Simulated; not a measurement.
# Mo6Si2, a composed functional: a self-consistent calculation at fixed positions

Program: an electronic-structure code (development build), plane waves with its own PAW datasets. The cell matches entry 4031680 of the Crystallography Open Database, at 1.003 times its volume per atom.

## Input

Lengths are in Å, energies in eV and positions fractional. Keys for the starting density, mixing and convergence are left out.

```yaml
crystal:
  lattice:
    - [4.91787836, 0.0, 0.0]
    - [0.0, 4.91787836, 0.0]
    - [0.0, 0.0, 4.91787836]
  atoms:
    - { symbol: Mo, position: [0.25, 0.0, 0.5] }
    - { symbol: Mo, position: [0.5, 0.75, 0.0] }
    - { symbol: Mo, position: [0.75, 0.0, 0.5] }
    - { symbol: Mo, position: [0.5, 0.25, 0.0] }
    - { symbol: Mo, position: [0.0, 0.5, 0.75] }
    - { symbol: Mo, position: [0.0, 0.5, 0.25] }
    - { symbol: Si, position: [0.0, 0.0, 0.0] }
    - { symbol: Si, position: [0.5, 0.5, 0.5] }
kpoints:
  mp_grid: { grid: [4, 4, 4], shift: [0.0, 0.0, 0.0] }
magnetization:
  spin_polarized: false
scf:
  occupations: { method: fermi_dirac }
  lower_state_search: "off"
hamiltonian:
  pseudopotentials: { kind: paw }
  xc: { exchange: { rpw86: 0.23, pbe: 0.77 }, correlation: lda }
basis:
  ecutwfc: 420
```

## Result

- Free energy: -31377.8874 eV per cell, -3922.2359 eV per atom (its zero depends on the PAW datasets)
- Energy extrapolated to zero smearing: -31377.8087 eV per cell
- Valence electrons: 92
- k-points at the start of the run: 10
- Spin: not polarised

Electrons near each atom are the smooth valence density's integral over a sphere (radii in Å: Mo 1.40, Si 1.40). The spheres may overlap, only waves up to 11 Å⁻¹ are summed, and the values aren't ionic charges.

| Atom | Electrons |
|---|---|
| Mo 1 | 12.98 |
| Mo 2 | 12.98 |
| Mo 3 | 12.98 |
| Mo 4 | 12.98 |
| Mo 5 | 12.98 |
| Mo 6 | 12.98 |
| Si 7 | 3.75 |
| Si 8 | 3.75 |

Long-wave Fourier components of the smooth valence density, as its integral over the cell times exp(-iG·r), in electrons:

| h k l | d, Å | Re | Im |
|---|---|---|---|
| 0 1 1 | 3.478 | -14.7 | 0.00 |
| 0 1 -1 | 3.478 | -14.7 | 0.00 |
| 1 0 1 | 3.478 | -14.7 | 0.00 |
| 1 0 -1 | 3.478 | -14.7 | 0.00 |
| 1 1 0 | 3.478 | -14.7 | 0.00 |
| 1 -1 0 | 3.478 | -14.7 | 0.00 |
| 0 0 2 | 2.459 | 13.4 | 0.00 |
| 0 2 0 | 2.459 | 13.4 | 0.00 |
| 2 0 0 | 2.459 | 13.4 | 0.00 |
| 0 1 2 | 2.199 | 20.5 | 0.00 |
| 0 1 -2 | 2.199 | 20.5 | 0.00 |
| 0 2 1 | 2.199 | -20.5 | 0.00 |
| 0 2 -1 | 2.199 | -20.5 | 0.00 |
| 1 0 2 | 2.199 | -20.5 | 0.00 |

This state isn't known to be the ground state.
